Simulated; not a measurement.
# Na2Cl2, PBE: a self-consistent calculation at fixed positions

Program: an electronic-structure code (development build), plane waves with its own PAW datasets. The cell is a slab in vacuum. It was generated, and needn't be a real material.

## Input

Lengths are in Å, energies in eV and positions fractional. Keys for the starting density, mixing and convergence are left out.

```yaml
crystal:
  lattice:
    - [4.028237, 0.0, 0.0]
    - [-2.011568, 3.435688, 0.0]
    - [0.0, 0.0, 15.802581]
  atoms:
    - { symbol: Na, position: [0.161202, 0.927958, 0.064613] }
    - { symbol: Na, position: [0.39958, 0.571455, 0.239506] }
    - { symbol: Cl, position: [0.791909, 0.282304, 0.150325] }
    - { symbol: Cl, position: [0.121959, 0.915495, 0.353272] }
kpoints:
  mp_grid: { grid: [5, 5, 1], shift: [0.0, 0.5, 0.0] }
magnetization:
  spin_polarized: false
scf:
  occupations: { method: fermi_dirac, width: 0.1263 }
  lower_state_search: "off"
hamiltonian:
  pseudopotentials: { kind: paw }
  xc: pbe
basis:
  ecutwfc: 420
```

## Result

- Free energy: -5136.5703 eV per cell, -1284.1426 eV per atom (its zero depends on the PAW datasets)
- Energy extrapolated to zero smearing: -5136.5131 eV per cell
- Valence electrons: 32
- k-points at the start of the run: 13
- Spin: not polarised

Electrons near each atom are the smooth valence density's integral over a sphere (radii in Å: Na 1.40, Cl 1.28). The spheres may overlap, only waves up to 11 Å⁻¹ are summed, and the values aren't ionic charges.

| Atom | Electrons |
|---|---|
| Na 1 | 8.28 |
| Na 2 | 8.30 |
| Cl 3 | 6.27 |
| Cl 4 | 6.09 |

Long-wave Fourier components of the smooth valence density, as its integral over the cell times exp(-iG·r), in electrons:

| h k l | d, Å | Re | Im |
|---|---|---|---|
| 0 0 1 | 15.803 | 8.33 | -23.3 |
| 0 0 2 | 7.901 | -6.32 | -6.99 |
| 0 0 3 | 5.268 | 1.04 | -3.53 |
| 0 0 4 | 3.951 | -1.32 | -5.18 |
| 1 0 0 | 3.476 | 2.22 | -8.88 |
| 1 -1 0 | 3.474 | 0.89 | -4.59 |
| 0 1 0 | 3.436 | 2.72 | 4.05 |
| 1 0 1 | 3.395 | -3.61 | -0.70 |
| 1 0 -1 | 3.395 | 7.36 | -2.47 |
| 1 -1 1 | 3.393 | -1.83 | -4.51 |
| 1 -1 -1 | 3.393 | -2.65 | -2.33 |
| 0 1 1 | 3.357 | 5.31 | 0.99 |
| 0 1 -1 | 3.357 | 0.11 | -2.27 |
| 1 0 2 | 3.182 | 8.18 | -0.56 |

This state isn't known to be the ground state.
